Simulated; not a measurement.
# Al2N6Nb8, PBE: a self-consistent calculation at fixed positions

Program: an electronic-structure code (development build), plane waves with its own PAW datasets. The cell is a known structure type with other elements put in, at an estimated volume. It was generated, and needn't be a real material.

## Input

Lengths are in Å, energies in eV and positions fractional. Keys for the starting density, mixing and convergence are left out.

```yaml
crystal:
  lattice:
    - [1.553515, 2.690765, 0.0]
    - [-1.553515, 2.690765, 0.0]
    - [0.0, 0.0, 24.3036]
  atoms:
    - { symbol: Al, position: [0.3333, 0.3334, 0.25] }
    - { symbol: Al, position: [0.6666, 0.6667, 0.75] }
    - { symbol: "N", position: [0.0, 0.0, 0.0] }
    - { symbol: "N", position: [0.0, 0.0, 0.5] }
    - { symbol: Nb, position: [0.0, 0.0, 0.1547] }
    - { symbol: Nb, position: [0.0, 0.0, 0.6547] }
    - { symbol: Nb, position: [0.0, 0.0, 0.3453] }
    - { symbol: Nb, position: [0.0, 0.0, 0.8453] }
    - { symbol: Nb, position: [0.3333, 0.3334, 0.0542] }
    - { symbol: Nb, position: [0.6666, 0.6667, 0.5542] }
    - { symbol: Nb, position: [0.3333, 0.3334, 0.4458] }
    - { symbol: Nb, position: [0.6667, 0.6667, 0.9458] }
    - { symbol: "N", position: [0.6667, 0.6666, 0.10496] }
    - { symbol: "N", position: [0.3334, 0.3333, 0.60496] }
    - { symbol: "N", position: [0.6667, 0.6666, 0.39504] }
    - { symbol: "N", position: [0.3333, 0.3333, 0.89504] }
kpoints:
  mp_grid: { grid: [7, 7, 1], shift: [0.0, 0.0, 0.5] }
magnetization:
  spin_polarized: false
scf:
  occupations: { method: fermi_dirac, width: 0.0334 }
  lower_state_search: "off"
hamiltonian:
  pseudopotentials: { kind: paw }
  xc: pbe
basis:
  ecutwfc: 420
```

## Result

- Free energy: -39810.2198 eV per cell, -2488.1387 eV per atom (its zero depends on the PAW datasets)
- Energy extrapolated to zero smearing: -39810.2033 eV per cell
- Valence electrons: 140
- k-points at the start of the run: 25
- Spin: not polarised

Electrons near each atom are the smooth valence density's integral over a sphere (radii in Å: Al 1.40, N 1.02, Nb 1.40). The spheres may overlap, only waves up to 11 Å⁻¹ are summed, and the values aren't ionic charges.

| Atom | Electrons |
|---|---|
| Al 1 | 2.08 |
| Al 2 | 2.08 |
| N 3 | 5.04 |
| N 4 | 5.04 |
| Nb 5 | 11.57 |
| Nb 6 | 11.57 |
| Nb 7 | 11.57 |
| Nb 8 | 11.57 |
| Nb 9 | 11.75 |
| Nb 10 | 11.75 |
| Nb 11 | 11.75 |
| Nb 12 | 11.75 |
| N 13 | 5.11 |
| N 14 | 5.11 |
| N 15 | 5.11 |
| N 16 | 5.11 |

Long-wave Fourier components of the smooth valence density, as its integral over the cell times exp(-iG·r), in electrons:

| h k l | d, Å | Re | Im |
|---|---|---|---|
| 0 0 2 | 12.152 | 29.5 | 0.00 |
| 0 0 4 | 6.076 | -25.6 | 0.00 |
| 0 0 6 | 4.051 | 10.5 | 0.00 |
| 0 0 8 | 3.038 | -7.96 | 0.00 |
| 0 1 0 | 2.691 | 11.6 | 0.00 |
| 1 0 0 | 2.691 | 11.6 | 0.00 |
| 1 1 0 | 2.691 | 11.6 | 0.00 |
| 0 1 1 | 2.674 | -0.88 | 0.00 |
| 0 1 -1 | 2.674 | 0.88 | 0.00 |
| 1 0 1 | 2.674 | -0.88 | 0.00 |
| 1 0 -1 | 2.674 | 0.88 | 0.00 |
| 1 1 1 | 2.674 | 0.88 | 0.00 |
| 1 1 -1 | 2.674 | -0.88 | 0.00 |
| 0 1 2 | 2.627 | -12.5 | 0.00 |

This state isn't known to be the ground state.
